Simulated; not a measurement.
# Bi4Na12, PBE: a self-consistent calculation at fixed positions

Program: an electronic-structure code (development build), plane waves with its own PAW datasets. The cell is a slab in vacuum. It was generated, and needn't be a real material.

## Input

Lengths are in Å, energies in eV and positions fractional. Keys for the starting density, mixing and convergence are left out.

```yaml
crystal:
  lattice:
    - [5.378566, 0.0, 0.0]
    - [-0.505735, -9.438628, 0.0]
    - [0.0, 0.0, 19.180215]
  atoms:
    - { symbol: Bi, position: [0.246508, 0.237219, 0.03929] }
    - { symbol: Bi, position: [0.749127, 0.266613, 0.293737] }
    - { symbol: Bi, position: [0.26589, 0.757326, 0.214689] }
    - { symbol: Bi, position: [0.747109, 0.760937, 0.459272] }
    - { symbol: Na, position: [0.759791, 0.255687, 0.12539] }
    - { symbol: Na, position: [0.236495, 0.268266, 0.370709] }
    - { symbol: Na, position: [0.745686, 0.747064, 0.126807] }
    - { symbol: Na, position: [0.222503, 0.7619, 0.375897] }
    - { symbol: Na, position: [0.236663, 0.594465, 0.04283] }
    - { symbol: Na, position: [0.753857, 0.587355, 0.293157] }
    - { symbol: Na, position: [0.217639, 0.095681, 0.209198] }
    - { symbol: Na, position: [0.717534, 0.113192, 0.455911] }
    - { symbol: Na, position: [0.226767, 0.908036, 0.036851] }
    - { symbol: Na, position: [0.743047, 0.921768, 0.28867] }
    - { symbol: Na, position: [0.241454, 0.424796, 0.20942] }
    - { symbol: Na, position: [0.739267, 0.432608, 0.451033] }
kpoints:
  mp_grid: { grid: [4, 2, 1], shift: [0.0, 0.0, 0.0] }
magnetization:
  spin_polarized: false
scf:
  occupations: { method: fermi_dirac }
  lower_state_search: "off"
hamiltonian:
  pseudopotentials: { kind: paw }
  xc: pbe
basis:
  ecutwfc: 420
```

## Result

- Free energy: -67424.8428 eV per cell, -4214.0527 eV per atom (its zero depends on the PAW datasets)
- Energy extrapolated to zero smearing: -67424.7415 eV per cell
- Valence electrons: 168
- k-points at the start of the run: 6
- Spin: not polarised

Electrons near each atom are the smooth valence density's integral over a sphere (radii in Å: Bi 1.40, Na 1.40). The spheres may overlap, only waves up to 11 Å⁻¹ are summed, and the values aren't ionic charges.

| Atom | Electrons |
|---|---|
| Bi 1 | 12.82 |
| Bi 2 | 12.94 |
| Bi 3 | 12.92 |
| Bi 4 | 12.83 |
| Na 5 | 8.28 |
| Na 6 | 8.28 |
| Na 7 | 8.26 |
| Na 8 | 8.30 |
| Na 9 | 8.21 |
| Na 10 | 8.28 |
| Na 11 | 8.25 |
| Na 12 | 8.21 |
| Na 13 | 8.23 |
| Na 14 | 8.25 |
| Na 15 | 8.26 |
| Na 16 | 8.25 |

Long-wave Fourier components of the smooth valence density, as its integral over the cell times exp(-iG·r), in electrons:

| h k l | d, Å | Re | Im |
|---|---|---|---|
| 0 0 1 | 19.180 | -0.50 | -105 |
| 0 0 2 | 9.590 | -1.39 | 2.79 |
| 0 1 0 | 9.439 | -1.08 | 0.27 |
| 0 1 1 | 8.469 | 1.71 | -5.39 |
| 0 1 -1 | 8.469 | 2.12 | -9.22 |
| 0 1 2 | 6.727 | 2.87 | -1.13 |
| 0 1 -2 | 6.727 | 1.10 | 2.00 |
| 0 0 3 | 6.393 | 3.42 | -21.4 |
| 1 0 0 | 5.371 | 2.61 | 0.30 |
| 0 1 3 | 5.293 | -1.12 | -11.1 |
| 0 1 -3 | 5.293 | 0.72 | -12.6 |
| 1 0 1 | 5.172 | 4.10 | -47.0 |
| 1 0 -1 | 5.172 | 2.47 | -42.9 |
| 0 0 4 | 4.795 | 23.8 | -0.19 |

This state isn't known to be the ground state.
